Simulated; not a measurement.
# S5In2Zn2, PBE: a self-consistent calculation at fixed positions

Program: an electronic-structure code (development build), plane waves with its own PAW datasets. The cell is strained, with displaced atoms. It was generated, and needn't be a real material.

## Input

Lengths are in Å, energies in eV and positions fractional. Keys for the starting density, mixing and convergence are left out.

```yaml
crystal:
  lattice:
    - [3.887659, 0.118637, -0.017349]
    - [-1.841087, 3.152854, -0.054444]
    - [-1.979082, 0.719434, 15.745075]
  atoms:
    - { symbol: S, position: [0.720662, 0.480768, 0.803068] }
    - { symbol: S, position: [0.434176, 0.583007, 0.407258] }
    - { symbol: S, position: [0.691847, 0.283737, 0.257596] }
    - { symbol: S, position: [0.029812, 0.917406, 0.005692] }
    - { symbol: S, position: [0.796107, 0.108389, 0.600227] }
    - { symbol: In, position: [0.081378, 0.888377, 0.312207] }
    - { symbol: In, position: [0.932233, 0.092433, 0.742289] }
    - { symbol: Zn, position: [0.675845, 0.370692, 0.069607] }
    - { symbol: Zn, position: [0.507401, 0.44574, 0.576219] }
kpoints:
  mp_grid: { grid: [5, 6, 2], shift: [0.0, 0.5, 0.5] }
magnetization:
  spin_polarized: false
scf:
  occupations: { method: fermi_dirac, width: 0.0216 }
  lower_state_search: "off"
hamiltonian:
  pseudopotentials: { kind: paw }
  xc: pbe
basis:
  ecutwfc: 420
```

## Result

- Free energy: -22344.1058 eV per cell, -2482.6784 eV per atom (its zero depends on the PAW datasets)
- Energy extrapolated to zero smearing: -22344.1054 eV per cell
- Valence electrons: 80
- k-points at the start of the run: 30
- Spin: not polarised

Electrons near each atom are the smooth valence density's integral over a sphere (radii in Å: S 1.32, In 1.40, Zn 1.40). The spheres may overlap, only waves up to 11 Å⁻¹ are summed, and the values aren't ionic charges.

| Atom | Electrons |
|---|---|
| S 1 | 5.60 |
| S 2 | 5.34 |
| S 3 | 5.64 |
| S 4 | 5.37 |
| S 5 | 5.82 |
| In 6 | 11.83 |
| In 7 | 12.01 |
| Zn 8 | 11.30 |
| Zn 9 | 11.73 |

Long-wave Fourier components of the smooth valence density, as its integral over the cell times exp(-iG·r), in electrons:

| h k l | d, Å | Re | Im |
|---|---|---|---|
| 0 0 1 | 15.748 | -7.30 | 0.98 |
| 0 0 2 | 7.874 | -6.61 | -7.19 |
| 0 0 3 | 5.250 | 16.2 | -4.79 |
| 0 0 4 | 3.937 | 6.85 | -29.7 |
| 1 0 0 | 3.401 | 1.30 | 15.2 |
| 1 0 -1 | 3.394 | 12.5 | 6.02 |
| 1 0 1 | 3.259 | -0.59 | 7.91 |
| 1 0 -2 | 3.240 | -27.3 | -11.0 |
| 1 -1 -1 | 3.222 | 5.53 | -16.6 |
| 1 -1 0 | 3.209 | 12.7 | -13.6 |
| 0 1 0 | 3.207 | -2.77 | -10.6 |
| 0 1 1 | 3.161 | 8.21 | -2.81 |
| 0 0 5 | 3.150 | 2.82 | 5.07 |
| 0 1 -1 | 3.124 | -5.91 | -3.28 |

This state isn't known to be the ground state.
